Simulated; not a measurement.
# AgTlHg2, PBE: a self-consistent calculation at fixed positions

Program: an electronic-structure code (development build), plane waves with its own PAW datasets. The cell is a known structure type with other elements put in, at an estimated volume. It was generated, and needn't be a real material.

## Input

Lengths are in Å, energies in eV and positions fractional. Keys for the starting density, mixing and convergence are left out.

```yaml
crystal:
  lattice:
    - [0.0, 3.784311, 0.0]
    - [3.784311, 0.0, 0.0]
    - [1.892156, 1.892156, -7.346584]
  atoms:
    - { symbol: Ag, position: [0.75, 0.25, 0.5] }
    - { symbol: Tl, position: [0.0, 0.0, 0.0] }
    - { symbol: Hg, position: [0.369, 0.369, 0.262] }
    - { symbol: Hg, position: [0.631, 0.631, 0.738] }
kpoints:
  mp_grid: { grid: [5, 5, 3], shift: [0.0, 0.0, 0.0] }
magnetization:
  spin_polarized: false
scf:
  occupations: { method: fermi_dirac, width: 0.1443 }
  lower_state_search: "off"
hamiltonian:
  pseudopotentials: { kind: paw }
  xc: pbe
basis:
  ecutwfc: 420
```

## Result

- Free energy: -46660.5474 eV per cell, -11665.1368 eV per atom (its zero depends on the PAW datasets)
- Energy extrapolated to zero smearing: -46660.4824 eV per cell
- Valence electrons: 72
- k-points at the start of the run: 24
- Spin: not polarised

Electrons near each atom are the smooth valence density's integral over a sphere (radii in Å: Ag 1.40, Tl 1.40, Hg 1.40). The spheres may overlap, only waves up to 11 Å⁻¹ are summed, and the values aren't ionic charges.

| Atom | Electrons |
|---|---|
| Ag 1 | 18.23 |
| Tl 2 | 11.21 |
| Hg 3 | 18.64 |
| Hg 4 | 18.64 |

Long-wave Fourier components of the smooth valence density, as its integral over the cell times exp(-iG·r), in electrons:

| h k l | d, Å | Re | Im |
|---|---|---|---|
| 0 0 1 | 7.347 | -8.90 | 0.00 |
| 0 0 2 | 3.673 | -5.91 | 0.00 |
| 0 1 0 | 3.665 | -11.3 | -14.3 |
| 0 1 1 | 3.665 | -11.3 | 14.3 |
| 1 0 0 | 3.665 | -11.3 | 14.3 |
| 1 0 1 | 3.665 | -11.3 | -14.3 |
| 0 1 2 | 2.995 | 26.4 | -12.6 |
| 0 1 -1 | 2.995 | 26.4 | 12.6 |
| 1 0 2 | 2.995 | 26.4 | 12.6 |
| 1 0 -1 | 2.995 | 26.4 | -12.6 |
| 1 -1 0 | 2.676 | 17.0 | 0.00 |
| 1 1 1 | 2.676 | 17.0 | 0.00 |
| 1 -1 1 | 2.514 | 14.8 | 0.00 |
| 1 -1 -1 | 2.514 | 14.8 | 0.00 |

This state isn't known to be the ground state.
